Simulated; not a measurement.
# YSe, PBE: a self-consistent calculation at fixed positions

Program: an electronic-structure code (development build), plane waves with its own PAW datasets. The cell is a known structure type with other elements put in, at an estimated volume. It was generated, and needn't be a real material.

## Input

Lengths are in Å, energies in eV and positions fractional. Keys for the starting density, mixing and convergence are left out.

```yaml
crystal:
  lattice:
    - [0.0, 2.826602, 2.826602]
    - [2.826602, 0.0, 2.826602]
    - [2.826602, 2.826602, 0.0]
  atoms:
    - { symbol: "Y", position: [0.5, 0.5, 0.5] }
    - { symbol: Se, position: [0.0, 0.0, 0.0] }
kpoints:
  mp_grid: { grid: [6, 6, 6], shift: [0.0, 0.0, 0.0] }
magnetization:
  spin_polarized: false
scf:
  occupations: { method: fermi_dirac }
  lower_state_search: "off"
hamiltonian:
  pseudopotentials: { kind: paw }
  xc: pbe
basis:
  ecutwfc: 420
```

## Result

- Free energy: -9321.2903 eV per cell, -4660.6451 eV per atom (its zero depends on the PAW datasets)
- Energy extrapolated to zero smearing: -9321.2798 eV per cell
- Valence electrons: 27
- k-points at the start of the run: 16
- Spin: not polarised

Electrons near each atom are the smooth valence density's integral over a sphere (radii in Å: Y 1.40, Se 1.40). The spheres may overlap, only waves up to 11 Å⁻¹ are summed, and the values aren't ionic charges.

| Atom | Electrons |
|---|---|
| Y 1 | 9.00 |
| Se 2 | 15.24 |

Long-wave Fourier components of the smooth valence density, as its integral over the cell times exp(-iG·r), in electrons:

| h k l | d, Å | Re | Im |
|---|---|---|---|
| 0 1 0 | 3.264 | 5.75 | 0.00 |
| 1 0 0 | 3.264 | 5.75 | 0.00 |
| 0 0 1 | 3.264 | 5.75 | 0.00 |
| 1 1 1 | 3.264 | 5.75 | 0.00 |
| 0 1 1 | 2.827 | 15.4 | 0.00 |
| 1 0 1 | 2.827 | 15.4 | 0.00 |
| 1 1 0 | 2.827 | 15.4 | 0.00 |
| 1 -1 0 | 1.999 | 10.6 | 0.00 |
| 0 1 -1 | 1.999 | 10.6 | 0.00 |
| 1 0 -1 | 1.999 | 10.6 | 0.00 |
| 1 2 1 | 1.999 | 10.6 | 0.00 |
| 2 1 1 | 1.999 | 10.6 | 0.00 |
| 1 1 2 | 1.999 | 10.6 | 0.00 |
| 1 -1 1 | 1.704 | 4.57 | 0.00 |

This state isn't known to be the ground state.
